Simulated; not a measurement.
# SbMn2Na3O6, a composed functional: a self-consistent calculation at fixed positions

Program: an electronic-structure code (development build), plane waves with its own PAW datasets. The cell is strained, with displaced atoms. It was generated, and needn't be a real material.

## Input

Lengths are in Å, energies in eV and positions fractional. Keys for the starting density, mixing and convergence are left out.

```yaml
crystal:
  lattice:
    - [2.798486, 4.840317, 0.126178]
    - [2.708407, -4.788175, -0.049945]
    - [1.78868, -0.082638, -5.322467]
  atoms:
    - { symbol: Sb, position: [0.006869, 0.013543, 0.988475] }
    - { symbol: Mn, position: [0.714677, 0.356276, 0.024334] }
    - { symbol: Mn, position: [0.312578, 0.642032, 0.0318] }
    - { symbol: Na, position: [0.542504, 0.508571, 0.477938] }
    - { symbol: Na, position: [0.825009, 0.172251, 0.497144] }
    - { symbol: Na, position: [0.16838, 0.850389, 0.461587] }
    - { symbol: O, position: [0.656124, 0.966572, 0.210251] }
    - { symbol: O, position: [0.0314, 0.360509, 0.795762] }
    - { symbol: O, position: [0.402836, 0.06462, 0.759858] }
    - { symbol: O, position: [0.921445, 0.645422, 0.193115] }
    - { symbol: O, position: [0.790242, 0.768314, 0.790464] }
    - { symbol: O, position: [0.215456, 0.211238, 0.210017] }
kpoints:
  mp_grid: { grid: [4, 4, 4], shift: [0.0, 0.0, 0.0] }
magnetization:
  spin_polarized: false
scf:
  occupations: { method: tetrahedron }
  lower_state_search: "off"
hamiltonian:
  pseudopotentials: { kind: paw }
  xc:
    exchange: { pbe: { weight: 1.0, kappa: 1.25, mu: 0.1453 } }
    correlation: pbesol
basis:
  ecutwfc: 420
```

## Result

- Free energy: -22004.7565 eV per cell, -1833.7297 eV per atom (its zero depends on the PAW datasets)
- Valence electrons: 108
- k-points at the start of the run: 36
- Spin: not polarised

Electrons near each atom are the smooth valence density's integral over a sphere (radii in Å: Sb 1.40, Mn 1.40, Na 1.40, O 0.95). The spheres may overlap, only waves up to 11 Å⁻¹ are summed, and the values aren't ionic charges.

| Atom | Electrons |
|---|---|
| Sb 1 | 14.15 |
| Mn 2 | 14.66 |
| Mn 3 | 14.14 |
| Na 4 | 8.47 |
| Na 5 | 8.57 |
| Na 6 | 8.60 |
| O 7 | 5.67 |
| O 8 | 5.69 |
| O 9 | 5.55 |
| O 10 | 5.78 |
| O 11 | 5.68 |
| O 12 | 5.72 |

Long-wave Fourier components of the smooth valence density, as its integral over the cell times exp(-iG·r), in electrons:

| h k l | d, Å | Re | Im |
|---|---|---|---|
| 0 0 1 | 5.344 | 22.3 | -6.51 |
| 1 -1 0 | 4.811 | -0.17 | -1.63 |
| 1 0 0 | 4.662 | 8.77 | 5.16 |
| 0 1 0 | 4.548 | 1.65 | -1.96 |
| 0 1 1 | 4.079 | -1.89 | 2.12 |
| 1 0 1 | 4.062 | 5.47 | 0.85 |
| 1 -1 -1 | 3.643 | -1.07 | 3.32 |
| 1 -1 1 | 3.512 | -2.10 | 3.94 |
| 1 0 -1 | 3.140 | 6.11 | -1.83 |
| 0 1 -1 | 3.062 | -6.90 | -2.14 |
| 2 -1 0 | 2.772 | 8.29 | -1.28 |
| 1 1 1 | 2.703 | 6.08 | -5.39 |
| 1 -2 0 | 2.701 | 3.71 | -2.92 |
| 0 0 2 | 2.672 | 22.2 | -2.50 |

This state isn't known to be the ground state.
